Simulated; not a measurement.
# PdTlO2, HSE06: a self-consistent calculation at fixed positions

Program: an electronic-structure code (development build), plane waves with its own PAW datasets. The cell is a known structure type with other elements put in, at an estimated volume. It was generated, and needn't be a real material.

## Input

Lengths are in Å, energies in eV and positions fractional. Keys for the starting density, mixing and convergence are left out.

```yaml
crystal:
  lattice:
    - [1.624153, 2.813112, 0.0]
    - [-1.624153, 2.813112, 0.0]
    - [0.0, -1.875408, 6.804886]
  atoms:
    - { symbol: Pd, position: [0.0, 0.0, 0.0], spin: 1.0 }
    - { symbol: Tl, position: [0.5, 0.5, 0.5] }
    - { symbol: O, position: [0.11215, 0.11215, 0.33645] }
    - { symbol: O, position: [0.88785, 0.88785, 0.66355] }
kpoints:
  mp_grid: { grid: [4, 4, 2], shift: [0, 0, 0] }
magnetization:
  spin_polarized: true
scf:
  occupations: { method: fermi_dirac }
hamiltonian:
  pseudopotentials: { kind: paw }
  xc: hse06
basis:
  ecutwfc: 420
```

## Result

The hybrid ran on the mesh above. Its free energy and density were then corrected to a 6×6×3 mesh, by adding the change that a PBE run showed between the two meshes.

- Free energy: -19552.7142 eV per cell, -4888.1785 eV per atom (its zero depends on the PAW datasets)
- Valence electrons: 43
- k-points at the start of the run: 14
- Spin: collinear
- Total spin moment of the cell: about 0.1 μB

Electrons near each atom are the smooth valence density's integral over a sphere (radii in Å: Pd 1.40, Tl 1.40, O 0.95). The spheres may overlap, only waves up to 11 Å⁻¹ are summed, and the values aren't ionic charges. The spin moments are the program's own, from other spheres that don't overlap.

| Atom | Electrons | Spin moment, μB |
|---|---|---|
| Pd 1 | 16.84 | 0.14 |
| Tl 2 | 11.53 | 0.00 |
| O 3 | 5.67 | -0.01 |
| O 4 | 5.67 | -0.01 |

Long-wave Fourier components of the smooth valence density, as its integral over the cell times exp(-iG·r), in electrons:

| h k l | d, Å | Re | Im |
|---|---|---|---|
| 0 0 1 | 6.805 | -0.73 | 0.00 |
| 0 0 2 | 3.402 | 16.0 | 0.00 |
| 0 1 0 | 2.787 | 11.0 | 0.00 |
| 1 0 0 | 2.787 | 11.0 | 0.00 |
| 1 1 -1 | 2.787 | 11.0 | 0.00 |
| 0 1 -1 | 2.712 | 18.1 | 0.00 |
| 1 0 -1 | 2.712 | 18.1 | 0.00 |
| 1 1 0 | 2.712 | 18.2 | 0.00 |
| 0 1 1 | 2.464 | 7.92 | 0.00 |
| 1 0 1 | 2.464 | 7.92 | 0.00 |
| 1 1 -2 | 2.464 | 7.92 | 0.00 |
| 0 1 -2 | 2.317 | -2.68 | 0.00 |
| 1 0 -2 | 2.317 | -2.68 | 0.00 |
| 1 1 1 | 2.317 | -2.67 | 0.00 |

This state isn't known to be the ground state.
